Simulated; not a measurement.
# Cs2CdCl4, PBEsol with spin-orbit coupling: a self-consistent calculation at fixed positions

Program: an electronic-structure code (development build), plane waves with its own PAW datasets. The cell is strained, with displaced atoms. It was generated, and needn't be a real material.

## Input

Lengths are in Å, energies in eV and positions fractional. Keys for the starting density, mixing and convergence are left out.

```yaml
crystal:
  lattice:
    - [0.001354, 5.137783, 0.039648]
    - [5.223995, 0.001354, -0.066082]
    - [2.718707, 2.50595, -8.101611]
  atoms:
    - { symbol: Cs, position: [0.405402, 0.365565, 0.282258] }
    - { symbol: Cs, position: [0.629085, 0.673093, 0.6946] }
    - { symbol: Cd, position: [0.01531, 0.99387, 0.004115] }
    - { symbol: Cl, position: [0.126774, 0.150662, 0.682858] }
    - { symbol: Cl, position: [0.863365, 0.893774, 0.277025] }
    - { symbol: Cl, position: [0.524826, 0.966232, 0.988747] }
    - { symbol: Cl, position: [0.051124, 0.493822, 0.975676] }
kpoints:
  mp_grid: { grid: [4, 4, 3], shift: [0.5, 0.5, 0.5] }
magnetization:
  noncollinear: true
  spin_orbit: true
scf:
  occupations: { method: gaussian, width: 0.0289 }
hamiltonian:
  pseudopotentials: { kind: paw_fr }
  xc: pbesol
basis:
  ecutwfc: 420
```

## Result

- Free energy: -23620.8261 eV per cell, -3374.4037 eV per atom (its zero depends on the PAW datasets)
- Energy extrapolated to zero smearing: -23620.8261 eV per cell
- Valence electrons: 66
- k-points at the start of the run: 24
- Spin: spinor wavefunctions, with every site's spin moment under 0.01 μB

Electrons near each atom are the smooth valence density's integral over a sphere (radii in Å: Cs 1.40, Cd 1.40, Cl 1.28). The spheres may overlap, only waves up to 11 Å⁻¹ are summed, and the values aren't ionic charges.

| Atom | Electrons |
|---|---|
| Cs 1 | 6.69 |
| Cs 2 | 6.69 |
| Cd 3 | 18.88 |
| Cl 4 | 6.20 |
| Cl 5 | 6.33 |
| Cl 6 | 6.25 |
| Cl 7 | 6.24 |

Long-wave Fourier components of the smooth valence density, as its integral over the cell times exp(-iG·r), in electrons:

| h k l | d, Å | Re | Im |
|---|---|---|---|
| 0 0 1 | 8.086 | 23.7 | 0.25 |
| 0 1 1 | 5.008 | 14.8 | 1.01 |
| 0 1 0 | 4.933 | 17.8 | 1.31 |
| 1 0 0 | 4.918 | 15.3 | -1.35 |
| 1 0 1 | 4.874 | 17.4 | -1.42 |
| 0 0 2 | 4.043 | 9.18 | -1.95 |
| 0 1 2 | 3.800 | 14.2 | -1.01 |
| 1 0 -1 | 3.748 | 13.5 | -2.62 |
| 0 1 -1 | 3.704 | 15.1 | 2.71 |
| 1 0 2 | 3.690 | 14.8 | -4.39 |
| 1 1 1 | 3.664 | 23.0 | -2.38 |
| 1 -1 0 | 3.661 | 23.4 | 2.80 |
| 1 -1 -1 | 3.372 | 4.30 | 2.12 |
| 1 1 2 | 3.346 | -1.14 | -2.79 |

This state isn't known to be the ground state.
